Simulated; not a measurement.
# NbF6Rb2, a composed functional: a self-consistent calculation at fixed positions

Program: an electronic-structure code (development build), plane waves with its own PAW datasets. The cell matches entry 4030277 of the Crystallography Open Database, at 1.014 times its volume per atom.

## Input

Lengths are in Å, energies in eV and positions fractional. Keys for the starting density, mixing and convergence are left out.

```yaml
crystal:
  lattice:
    - [6.0992892, 0.0, 0.0]
    - [-3.0496446, 5.28213575, 0.0]
    - [0.0, 0.0, 4.82304893]
  atoms:
    - { symbol: Nb, position: [0.0, 0.0, 0.0] }
    - { symbol: F, position: [0.156, 0.844, 0.202] }
    - { symbol: F, position: [0.156, 0.312, 0.202] }
    - { symbol: F, position: [0.688, 0.844, 0.202] }
    - { symbol: F, position: [0.844, 0.156, 0.798] }
    - { symbol: F, position: [0.312, 0.156, 0.798] }
    - { symbol: F, position: [0.844, 0.688, 0.798] }
    - { symbol: Rb, position: [0.33333, 0.66667, 0.669] }
    - { symbol: Rb, position: [0.66667, 0.33333, 0.331] }
kpoints:
  mp_grid: { grid: [4, 4, 4], shift: [0.0, 0.0, 0.0] }
magnetization:
  spin_polarized: false
scf:
  occupations: { method: gaussian, width: 0.0851 }
  lower_state_search: "off"
hamiltonian:
  pseudopotentials: { kind: paw }
  xc: { exchange: { b88: 0.57, rpbe: 0.43 }, correlation: pbe }
basis:
  ecutwfc: 420
```

## Result

- Free energy: -15988.5544 eV per cell, -1776.5060 eV per atom (its zero depends on the PAW datasets)
- Energy extrapolated to zero smearing: -15988.5281 eV per cell
- Valence electrons: 73
- k-points at the start of the run: 13
- Spin: not polarised

Electrons near each atom are the smooth valence density's integral over a sphere (radii in Å: Nb 1.40, F 0.96, Rb 1.40). The spheres may overlap, only waves up to 11 Å⁻¹ are summed, and the values aren't ionic charges.

| Atom | Electrons |
|---|---|
| Nb 1 | 12.50 |
| F 2 | 6.77 |
| F 3 | 6.77 |
| F 4 | 6.77 |
| F 5 | 6.77 |
| F 6 | 6.77 |
| F 7 | 6.77 |
| Rb 8 | 7.46 |
| Rb 9 | 7.46 |

Long-wave Fourier components of the smooth valence density, as its integral over the cell times exp(-iG·r), in electrons:

| h k l | d, Å | Re | Im |
|---|---|---|---|
| 0 1 0 | 5.282 | 12.9 | 0.00 |
| 1 0 0 | 5.282 | 12.9 | 0.00 |
| 1 -1 0 | 5.282 | 12.9 | 0.00 |
| 0 0 1 | 4.823 | 14.8 | 0.00 |
| 0 1 1 | 3.562 | 13.5 | 0.00 |
| 0 1 -1 | 3.562 | 12.1 | 0.00 |
| 1 0 1 | 3.562 | 12.1 | 0.00 |
| 1 0 -1 | 3.562 | 13.5 | 0.00 |
| 1 -1 1 | 3.562 | 13.5 | 0.00 |
| 1 -1 -1 | 3.562 | 12.1 | 0.00 |
| 1 1 0 | 3.050 | 4.74 | 0.00 |
| 1 -2 0 | 3.050 | 4.74 | 0.00 |
| 2 -1 0 | 3.050 | 4.74 | 0.00 |
| 0 2 0 | 2.641 | -12.7 | 0.00 |

This state isn't known to be the ground state.
